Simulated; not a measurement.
# Te6Ga6, a composed functional: a self-consistent calculation at fixed positions

Program: an electronic-structure code (development build), plane waves with its own PAW datasets. The cell is strained, with displaced atoms. It was generated, and needn't be a real material.

## Input

Lengths are in Å, energies in eV and positions fractional. Keys for the starting density, mixing and convergence are left out.

```yaml
crystal:
  lattice:
    - [-0.047896, 4.106176, -0.074325]
    - [8.545311, -2.155317, -0.118355]
    - [-2.372824, 0.215261, -10.488234]
  atoms:
    - { symbol: Te, position: [0.453003, 0.915312, 0.163074] }
    - { symbol: Te, position: [0.527016, 0.073108, 0.827081] }
    - { symbol: Te, position: [0.158103, 0.30678, 0.549189] }
    - { symbol: Te, position: [0.834533, 0.679795, 0.438934] }
    - { symbol: Ga, position: [0.778278, 0.518049, 0.208082] }
    - { symbol: Ga, position: [0.238856, 0.476426, 0.814173] }
    - { symbol: Ga, position: [0.422502, 0.870118, 0.418348] }
    - { symbol: Ga, position: [0.581905, 0.124006, 0.578223] }
    - { symbol: Te, position: [0.173424, 0.32279, 0.187007] }
    - { symbol: Te, position: [0.845382, 0.672817, 0.818699] }
    - { symbol: Ga, position: [0.856508, 0.737925, 0.093476] }
    - { symbol: Ga, position: [0.148536, 0.275373, 0.914407] }
kpoints:
  mp_grid: { grid: [5, 2, 2], shift: [0.5, 0.0, 0.0] }
magnetization:
  spin_polarized: false
scf:
  occupations: { method: fermi_dirac }
  lower_state_search: "off"
hamiltonian:
  pseudopotentials: { kind: paw }
  xc: { exchange: pbe, correlation: pbe }
basis:
  ecutwfc: 420
```

## Result

- Free energy: -64581.3199 eV per cell, -5381.7767 eV per atom (its zero depends on the PAW datasets)
- Energy extrapolated to zero smearing: -64581.3180 eV per cell
- Valence electrons: 174
- k-points at the start of the run: 12
- Spin: not polarised

Electrons near each atom are the smooth valence density's integral over a sphere (radii in Å: Te 1.40, Ga 1.40). The spheres may overlap, only waves up to 11 Å⁻¹ are summed, and the values aren't ionic charges.

| Atom | Electrons |
|---|---|
| Te 1 | 14.18 |
| Te 2 | 14.10 |
| Te 3 | 14.13 |
| Te 4 | 14.21 |
| Ga 5 | 12.12 |
| Ga 6 | 12.13 |
| Ga 7 | 11.98 |
| Ga 8 | 12.01 |
| Te 9 | 14.14 |
| Te 10 | 14.12 |
| Ga 11 | 12.06 |
| Ga 12 | 12.08 |

Long-wave Fourier components of the smooth valence density, as the integral over the cell of the density times exp(-iG·r), in electrons:

| h k l | d, Å | Re | Im |
|---|---|---|---|
| 0 0 1 | 10.525 | 6.01 | -2.15 |
| 0 1 0 | 8.345 | -8.94 | 0.28 |
| 0 1 -1 | 7.297 | -28.5 | -0.26 |
| 0 1 1 | 5.977 | 13.4 | 2.57 |
| 0 0 2 | 5.262 | -6.85 | 3.52 |
| 0 1 -2 | 4.923 | 25.9 | 3.69 |
| 0 2 -1 | 4.179 | -25.1 | 1.33 |
| 0 2 0 | 4.173 | -18.0 | 1.48 |
| 0 1 2 | 4.093 | 0.83 | -6.27 |
| 1 -1 0 | 3.999 | -1.50 | -0.75 |
| 1 0 0 | 3.970 | -1.44 | -1.88 |
| 1 -1 1 | 3.847 | 3.78 | -0.42 |
| 1 0 -1 | 3.731 | 2.27 | -1.61 |
| 1 0 1 | 3.699 | 16.9 | -3.87 |

This state isn't known to be the ground state.
